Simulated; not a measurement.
# NdBrBi2O4, PBE: a self-consistent calculation at fixed positions

Program: an electronic-structure code (development build), plane waves with its own PAW datasets. The cell is a known structure type with other elements put in, at an estimated volume. It was generated, and needn't be a real material.

## Input

Lengths are in Å, energies in eV and positions fractional. Keys for the starting density, mixing and convergence are left out.

```yaml
crystal:
  lattice:
    - [3.87131513, 0.0, 0.0]
    - [0.0, 3.87131513, 0.0]
    - [0.0, 0.0, 9.14153553]
  atoms:
    - { symbol: Nd, position: [0.0, 0.0, 0.0] }
    - { symbol: Br, position: [0.0, 0.0, 0.5] }
    - { symbol: Bi, position: [0.5, 0.5, 0.7277] }
    - { symbol: Bi, position: [0.5, 0.5, 0.2723] }
    - { symbol: O, position: [0.5, 0.0, 0.85] }
    - { symbol: O, position: [0.0, 0.5, 0.85] }
    - { symbol: O, position: [0.5, 0.0, 0.15] }
    - { symbol: O, position: [0.0, 0.5, 0.15] }
kpoints:
  mp_grid: { grid: [5, 5, 2], shift: [0.5, 0.5, 0.5] }
magnetization:
  spin_polarized: true
scf:
  occupations: { method: fermi_dirac }
hamiltonian:
  pseudopotentials: { kind: paw }
  xc: pbe
basis:
  ecutwfc: 420
```

## Result

- Free energy: -37182.1014 eV per cell, -4647.7627 eV per atom (its zero depends on the PAW datasets)
- Energy extrapolated to zero smearing: -37182.0703 eV per cell
- Valence electrons: 75
- k-points at the start of the run: 25 (the crystal's symmetry wasn't imposed)
- Spin: collinear
- Total spin moment of the cell: about 2.9 μB

Electrons near each atom are the smooth valence density's integral over a sphere (radii in Å: Nd 1.40, Br 1.40, Bi 1.40, O 0.95). The spheres may overlap, only waves up to 11 Å⁻¹ are summed, and the values aren't ionic charges. The spin moments are the program's own, from other spheres that don't overlap.

| Atom | Electrons | Spin moment, μB |
|---|---|---|
| Nd 1 | 11.70 | 2.83 |
| Br 2 | 6.07 | 0.00 |
| Bi 3 | 12.74 | 0.00 |
| Bi 4 | 12.74 | 0.00 |
| O 5 | 5.71 | -0.01 |
| O 6 | 5.71 | -0.01 |
| O 7 | 5.71 | -0.01 |
| O 8 | 5.71 | -0.01 |

Long-wave Fourier components of the smooth valence density, as its integral over the cell times exp(-iG·r), in electrons:

| h k l | d, Å | Re | Im |
|---|---|---|---|
| 0 0 1 | 9.142 | 16.2 | 0.00 |
| 0 0 2 | 4.571 | -13.0 | 0.00 |
| 0 1 0 | 3.871 | -6.69 | 0.00 |
| 1 0 0 | 3.871 | -6.69 | 0.00 |
| 0 1 1 | 3.565 | 6.92 | 0.00 |
| 0 1 -1 | 3.565 | 6.92 | 0.00 |
| 1 0 1 | 3.565 | 6.92 | 0.00 |
| 1 0 -1 | 3.565 | 6.92 | 0.00 |
| 0 0 3 | 3.047 | -7.09 | 0.00 |
| 0 1 2 | 2.954 | 24.1 | 0.00 |
| 0 1 -2 | 2.954 | 24.1 | 0.00 |
| 1 0 2 | 2.954 | 24.1 | 0.00 |
| 1 0 -2 | 2.954 | 24.1 | 0.00 |
| 1 1 0 | 2.737 | 5.36 | 0.00 |

This state isn't known to be the ground state. An open f shell has many self-consistent states, and a run often ends in a higher one.
